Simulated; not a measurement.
# Be2, r2SCAN: a self-consistent calculation at fixed positions

Program: an electronic-structure code (development build), plane waves with its own PAW datasets. The cell matches entry 9012031 of the Crystallography Open Database, at 1.036 times its volume per atom.

## Input

Lengths are in Å, energies in eV and positions fractional. Keys for the starting density, mixing and convergence are left out.

```yaml
crystal:
  lattice:
    - [2.357453, 0.0, 0.0]
    - [-1.178726, 2.041615, 0.0]
    - [0.0, 0.0, 3.672163]
  atoms:
    - { symbol: Be, position: [0.33333, 0.66667, 0.25] }
    - { symbol: Be, position: [0.66666, 0.33333, 0.75] }
kpoints:
  mp_grid: { grid: [9, 9, 5], shift: [0.0, 0.0, 0.0] }
magnetization:
  spin_polarized: false
scf:
  occupations: { method: methfessel_paxton, width: 0.0637 }
  lower_state_search: "off"
hamiltonian:
  pseudopotentials: { kind: paw }
  xc: r2scan
basis:
  ecutwfc: 500
```

## Result

- Free energy: -186.6139 eV per cell, -93.3069 eV per atom (its zero depends on the PAW datasets)
- Energy extrapolated to zero smearing: -186.6138 eV per cell
- Valence electrons: 4
- k-points at the start of the run: 36
- Spin: not polarised

Electrons near each atom are the smooth valence density's integral over a sphere (radii in Å: Be 1.31). The spheres may overlap, only waves up to 11 Å⁻¹ are summed, and the values aren't ionic charges.

| Atom | Electrons |
|---|---|
| Be 1 | 2.15 |
| Be 2 | 2.15 |

Long-wave Fourier components of the smooth valence density, as its integral over the cell times exp(-iG·r), in electrons:

| h k l | d, Å | Re | Im |
|---|---|---|---|
| 0 1 0 | 2.042 | -0.08 | 0.00 |
| 1 0 0 | 2.042 | -0.08 | 0.00 |
| 1 -1 0 | 2.042 | -0.08 | 0.00 |
| 0 0 2 | 1.836 | 0.08 | 0.00 |
| 0 1 1 | 1.784 | -0.09 | 0.00 |
| 0 1 -1 | 1.784 | 0.09 | 0.00 |
| 1 0 1 | 1.784 | 0.09 | 0.00 |
| 1 0 -1 | 1.784 | -0.09 | 0.00 |
| 1 -1 1 | 1.784 | -0.09 | 0.00 |
| 1 -1 -1 | 1.784 | 0.09 | 0.00 |
| 0 1 2 | 1.365 | -0.04 | 0.00 |
| 0 1 -2 | 1.365 | -0.04 | 0.00 |
| 1 0 2 | 1.365 | -0.04 | 0.00 |
| 1 0 -2 | 1.365 | -0.04 | 0.00 |

This state isn't known to be the ground state.
